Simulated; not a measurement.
# Ga2B2O6, a composed functional: a self-consistent calculation at fixed positions

Program: an electronic-structure code (development build), plane waves with its own PAW datasets. The cell is strained, with displaced atoms. It was generated, and needn't be a real material.

## Input

Lengths are in Å, energies in eV and positions fractional. Keys for the starting density, mixing and convergence are left out.

```yaml
crystal:
  lattice:
    - [2.389713, 3.974796, -0.068494]
    - [-2.158702, 3.841421, -0.119866]
    - [-0.02381, -2.718013, 4.905704]
  atoms:
    - { symbol: Ga, position: [0.007165, 0.997493, 0.998015] }
    - { symbol: Ga, position: [0.496552, 0.503037, 0.49709] }
    - { symbol: B, position: [0.253079, 0.273816, 0.741178] }
    - { symbol: B, position: [0.751095, 0.736791, 0.223133] }
    - { symbol: O, position: [0.560465, 0.950062, 0.750679] }
    - { symbol: O, position: [0.253474, 0.544655, 0.753782] }
    - { symbol: O, position: [0.940875, 0.270237, 0.777119] }
    - { symbol: O, position: [0.47429, 0.046059, 0.253411] }
    - { symbol: O, position: [0.738977, 0.44783, 0.227414] }
    - { symbol: O, position: [0.030688, 0.746187, 0.238002] }
kpoints:
  mp_grid: { grid: [5, 5, 4], shift: [0.5, 0.0, 0.5] }
magnetization:
  spin_polarized: false
scf:
  occupations: { method: fermi_dirac }
  lower_state_search: "off"
hamiltonian:
  pseudopotentials: { kind: paw }
  xc: { exchange: { rpw86: 0.72, pbe: 0.28 }, correlation: pbe }
basis:
  ecutwfc: 420
```

## Result

- Free energy: -11358.4758 eV per cell, -1135.8476 eV per atom (its zero depends on the PAW datasets)
- Energy extrapolated to zero smearing: -11358.4758 eV per cell
- Valence electrons: 68
- k-points at the start of the run: 50
- Spin: not polarised

Electrons near each atom are the smooth valence density's integral over a sphere (radii in Å: Ga 1.40, B 1.15, O 0.95). The spheres may overlap, only waves up to 11 Å⁻¹ are summed, and the values aren't ionic charges.

| Atom | Electrons |
|---|---|
| Ga 1 | 12.84 |
| Ga 2 | 12.62 |
| B 3 | 5.65 |
| B 4 | 6.28 |
| O 5 | 5.91 |
| O 6 | 6.15 |
| O 7 | 5.82 |
| O 8 | 5.99 |
| O 9 | 6.00 |
| O 10 | 6.02 |

Long-wave Fourier components of the smooth valence density, as its integral over the cell times exp(-iG·r), in electrons:

| h k l | d, Å | Re | Im |
|---|---|---|---|
| 0 0 1 | 4.838 | 2.38 | -0.08 |
| 1 0 0 | 3.880 | -0.47 | 1.34 |
| 1 1 -1 | 3.813 | 0.17 | -1.22 |
| 0 1 0 | 3.660 | -1.07 | 0.26 |
| 1 0 -1 | 3.529 | 13.1 | 0.43 |
| 0 1 -1 | 3.448 | 11.5 | 0.07 |
| 1 1 0 | 3.368 | 11.8 | 1.06 |
| 1 1 -2 | 2.723 | 22.1 | -2.27 |
| 1 0 1 | 2.692 | 23.7 | 1.09 |
| 0 1 1 | 2.577 | 20.6 | -0.74 |
| 0 0 2 | 2.419 | -8.41 | 0.12 |
| 0 1 -2 | 2.364 | -0.95 | -0.72 |
| 1 0 -2 | 2.359 | -0.29 | -2.05 |
| 2 1 -1 | 2.317 | 6.95 | -1.64 |

This state isn't known to be the ground state.
